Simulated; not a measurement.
# NbO6Ho2Tb, a composed functional +U: a self-consistent calculation at fixed positions

Program: an electronic-structure code (development build), plane waves with its own PAW datasets. The cell is a known structure type with other elements put in, at an estimated volume. It was generated, and needn't be a real material.

## Input

Lengths are in Å, energies in eV and positions fractional. Keys for the starting density, mixing and convergence are left out.

```yaml
crystal:
  lattice:
    - [0.0, 5.623071, 0.0]
    - [5.623071, 0.0, 0.0]
    - [2.811535, 2.811535, -3.984892]
  atoms:
    - { symbol: Nb, position: [0.5, 0.5, 0.0] }
    - { symbol: O, position: [0.292, 0.242, 0.0] }
    - { symbol: O, position: [0.242, 0.708, 0.0] }
    - { symbol: O, position: [0.708, 0.758, 0.0] }
    - { symbol: O, position: [0.758, 0.292, 0.0] }
    - { symbol: Ho, position: [0.75, 0.25, 0.5] }
    - { symbol: Ho, position: [0.25, 0.75, 0.5] }
    - { symbol: O, position: [0.271, 0.271, 0.458] }
    - { symbol: O, position: [0.729, 0.729, 0.542] }
    - { symbol: Tb, position: [0.0, 0.0, 0.0] }
kpoints:
  mp_grid: { grid: [4, 4, 5], shift: [0.0, 0.0, 0.0] }
magnetization:
  spin_polarized: false
scf:
  occupations: { method: fermi_dirac }
hamiltonian:
  pseudopotentials: { kind: paw }
  xc: { exchange: b88, correlation: none }
  hubbard:
    projectors: all-electron-ortho-atomic
    sites:
      - { species: Ho, l: f, u_eff: 6.85 }
      - { species: Tb, l: f, u_eff: 7.28 }
basis:
  ecutwfc: 420
```

## Result

- Free energy: -40230.3039 eV per cell, -4023.0304 eV per atom (its zero depends on the PAW datasets)
- Energy extrapolated to zero smearing: -40230.1521 eV per cell
- Valence electrons: 110
- k-points at the start of the run: 42
- Spin: not polarised

Electrons near each atom are the smooth valence density's integral over a sphere (radii in Å: Nb 1.40, O 0.95, Ho 1.40, Tb 1.40). The spheres may overlap, only waves up to 11 Å⁻¹ are summed, and the values aren't ionic charges.

| Atom | Electrons |
|---|---|
| Nb 1 | 13.57 |
| O 2 | 5.87 |
| O 3 | 5.87 |
| O 4 | 5.87 |
| O 5 | 5.87 |
| Ho 6 | 18.89 |
| Ho 7 | 18.89 |
| O 8 | 5.89 |
| O 9 | 5.89 |
| Tb 10 | 17.43 |

Eigenvalues of the Hubbard occupation matrices (for one spin):

- Ho 6 4f: 0.00 0.45 1.00 1.00 1.00 1.00 1.00
- Ho 7 4f: 0.00 0.45 1.00 1.00 1.00 1.00 1.00
- Tb 10 4f: 0.01 0.02 0.02 1.00 1.00 1.00 1.00

Long-wave Fourier components of the smooth valence density, as its integral over the cell times exp(-iG·r), in electrons:

| h k l | d, Å | Re | Im |
|---|---|---|---|
| 0 1 0 | 4.595 | 1.79 | 0.00 |
| 1 0 0 | 4.595 | 1.78 | 0.00 |
| 0 1 1 | 4.595 | 1.79 | 0.00 |
| 1 0 1 | 4.595 | 1.78 | 0.00 |
| 0 0 1 | 3.985 | 1.43 | 0.00 |
| 1 1 1 | 3.976 | 0.72 | 0.00 |
| 1 -1 0 | 3.976 | 0.73 | 0.00 |
| 1 1 0 | 2.815 | 34.8 | 0.00 |
| 1 1 2 | 2.815 | 34.8 | 0.00 |
| 1 -1 1 | 2.815 | 34.8 | 0.00 |
| 1 -1 -1 | 2.815 | 34.8 | 0.00 |
| 0 2 1 | 2.812 | 35.9 | 0.00 |
| 2 0 1 | 2.812 | 35.9 | 0.00 |
| 0 1 -1 | 2.402 | 5.75 | 0.00 |

This state isn't known to be the ground state.
